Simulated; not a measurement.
# Pt, a composed functional: a self-consistent calculation at fixed positions

Program: an electronic-structure code (development build), plane waves with its own PAW datasets. The cell matches entry 1011107 of the Crystallography Open Database, at 1.036 times its volume per atom.

## Input

Lengths are in Å, energies in eV and positions fractional. Keys for the starting density, mixing and convergence are left out.

```yaml
crystal:
  lattice:
    - [0.0, 1.97852, 1.97852]
    - [1.97852, 0.0, 1.97852]
    - [1.97852, 1.97852, 0.0]
  atoms:
    - { symbol: Pt, position: [0.0, 0.0, 0.0] }
kpoints:
  mp_grid: { grid: [5, 5, 5], shift: [0, 0, 0] }
magnetization:
  spin_polarized: false
scf:
  occupations: { method: cold, width: 0.21 }
hamiltonian:
  pseudopotentials: { kind: paw }
  xc:
    exchange: pbe
    correlation: pbe
    exx: { coeff: 0.413, omega: 0.191 }
basis:
  ecutwfc: 420
```

## Result

The hybrid ran on the mesh above. Its free energy and density were then corrected to a 8×8×8 mesh, by adding the change that a PBE run showed between the two meshes.

- Free energy: -12526.5004 eV per cell, -12526.5004 eV per atom (its zero depends on the PAW datasets)
- Valence electrons: 18
- k-points at the start of the run: 10
- Spin: not polarised

Electrons near each atom are the smooth valence density's integral over a sphere (radii in Å: Pt 1.40). The spheres may overlap, only waves up to 11 Å⁻¹ are summed, and the values aren't ionic charges.

| Atom | Electrons |
|---|---|
| Pt 1 | 17.05 |

Long-wave Fourier components of the smooth valence density, as its integral over the cell times exp(-iG·r), in electrons:

| h k l | d, Å | Re | Im |
|---|---|---|---|
| 0 0 1 | 2.285 | 7.88 | 0.00 |
| 0 1 0 | 2.285 | 7.88 | 0.00 |
| 1 0 0 | 2.285 | 7.88 | 0.00 |
| 1 1 1 | 2.285 | 7.88 | 0.00 |
| 0 1 1 | 1.978 | 6.29 | 0.00 |
| 1 0 1 | 1.978 | 6.29 | 0.00 |
| 1 1 0 | 1.978 | 6.29 | 0.00 |
| 0 1 -1 | 1.399 | 2.68 | 0.00 |
| 1 0 -1 | 1.399 | 2.68 | 0.00 |
| 1 1 2 | 1.399 | 2.68 | 0.00 |
| 1 2 1 | 1.399 | 2.68 | 0.00 |
| 1 -1 0 | 1.399 | 2.68 | 0.00 |
| 2 1 1 | 1.399 | 2.68 | 0.00 |
| 0 1 2 | 1.193 | 1.42 | 0.00 |

A later search on this cell and these settings reached a state 31 meV per atom lower, so the state above isn't the ground state.
